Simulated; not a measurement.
# Nd4NiLiO8, a composed functional: a self-consistent calculation at fixed positions

Program: an electronic-structure code (development build), plane waves with its own PAW datasets. The cell is a known structure type with other elements put in, at an estimated volume. It was generated, and needn't be a real material.

## Input

Lengths are in Å, energies in eV and positions fractional. Keys for the starting density, mixing and convergence are left out.

```yaml
crystal:
  lattice:
    - [-5.14962476, 0.0, 0.0]
    - [0.0, -5.14893892, 0.0]
    - [0.0, 2.57446946, 6.44911729]
  atoms:
    - { symbol: Nd, position: [0.0, 0.3622, 0.7244] }
    - { symbol: Nd, position: [0.0, 0.6378, 0.2756] }
    - { symbol: Nd, position: [0.5, 0.8622, 0.7244] }
    - { symbol: Nd, position: [0.5, 0.1378, 0.2756] }
    - { symbol: Ni, position: [0.0, 0.0, 0.0] }
    - { symbol: Li, position: [0.5, 0.5, 0.0] }
    - { symbol: O, position: [0.752, 0.767, 0.0] }
    - { symbol: O, position: [0.248, 0.233, 0.0] }
    - { symbol: O, position: [0.752, 0.233, 0.0] }
    - { symbol: O, position: [0.248, 0.767, 0.0] }
    - { symbol: O, position: [0.0, 0.1808, 0.3616] }
    - { symbol: O, position: [0.0, 0.8192, 0.6384] }
    - { symbol: O, position: [0.5, 0.6808, 0.3616] }
    - { symbol: O, position: [0.5, 0.3192, 0.6384] }
kpoints:
  mp_grid: { grid: [4, 4, 3], shift: [0.0, 0.0, 0.5] }
magnetization:
  spin_polarized: false
scf:
  occupations: { method: fermi_dirac, width: 0.0174 }
  lower_state_search: "off"
hamiltonian:
  pseudopotentials: { kind: paw }
  xc: { exchange: { slater: 0.28, rpw86: 0.72 }, correlation: lyp }
basis:
  ecutwfc: 420
```

## Result

- Free energy: -39766.4580 eV per cell, -2840.4613 eV per atom (its zero depends on the PAW datasets)
- Energy extrapolated to zero smearing: -39766.4099 eV per cell
- Valence electrons: 125
- k-points at the start of the run: 21
- Spin: not polarised

Electrons near each atom are the smooth valence density's integral over a sphere (radii in Å: Nd 1.40, Ni 1.38, Li 1.40, O 0.95). The spheres may overlap, only waves up to 11 Å⁻¹ are summed, and the values aren't ionic charges.

| Atom | Electrons |
|---|---|
| Nd 1 | 11.49 |
| Nd 2 | 11.49 |
| Nd 3 | 11.53 |
| Nd 4 | 11.53 |
| Ni 5 | 19.79 |
| Li 6 | 4.33 |
| O 7 | 5.78 |
| O 8 | 5.78 |
| O 9 | 5.78 |
| O 10 | 5.78 |
| O 11 | 5.63 |
| O 12 | 5.63 |
| O 13 | 5.63 |
| O 14 | 5.63 |

Long-wave Fourier components of the smooth valence density, as its integral over the cell times exp(-iG·r), in electrons:

| h k l | d, Å | Re | Im |
|---|---|---|---|
| 0 0 1 | 6.449 | 20.1 | 0.00 |
| 1 0 0 | 5.150 | 13.8 | 0.00 |
| 0 1 0 | 4.782 | 15.7 | 0.00 |
| 0 1 -1 | 4.782 | 15.7 | 0.00 |
| 1 0 1 | 4.024 | 13.1 | 0.00 |
| 1 0 -1 | 4.024 | 13.1 | 0.00 |
| 1 1 0 | 3.504 | 4.65 | 0.00 |
| 1 1 -1 | 3.504 | 4.65 | 0.00 |
| 1 -1 0 | 3.504 | 4.65 | 0.00 |
| 1 -1 1 | 3.504 | 4.65 | 0.00 |
| 0 1 1 | 3.300 | 14.0 | 0.00 |
| 0 1 -2 | 3.300 | 14.0 | 0.00 |
| 0 0 2 | 3.225 | 4.66 | 0.00 |
| 1 1 1 | 2.779 | 18.4 | 0.00 |

This state isn't known to be the ground state.
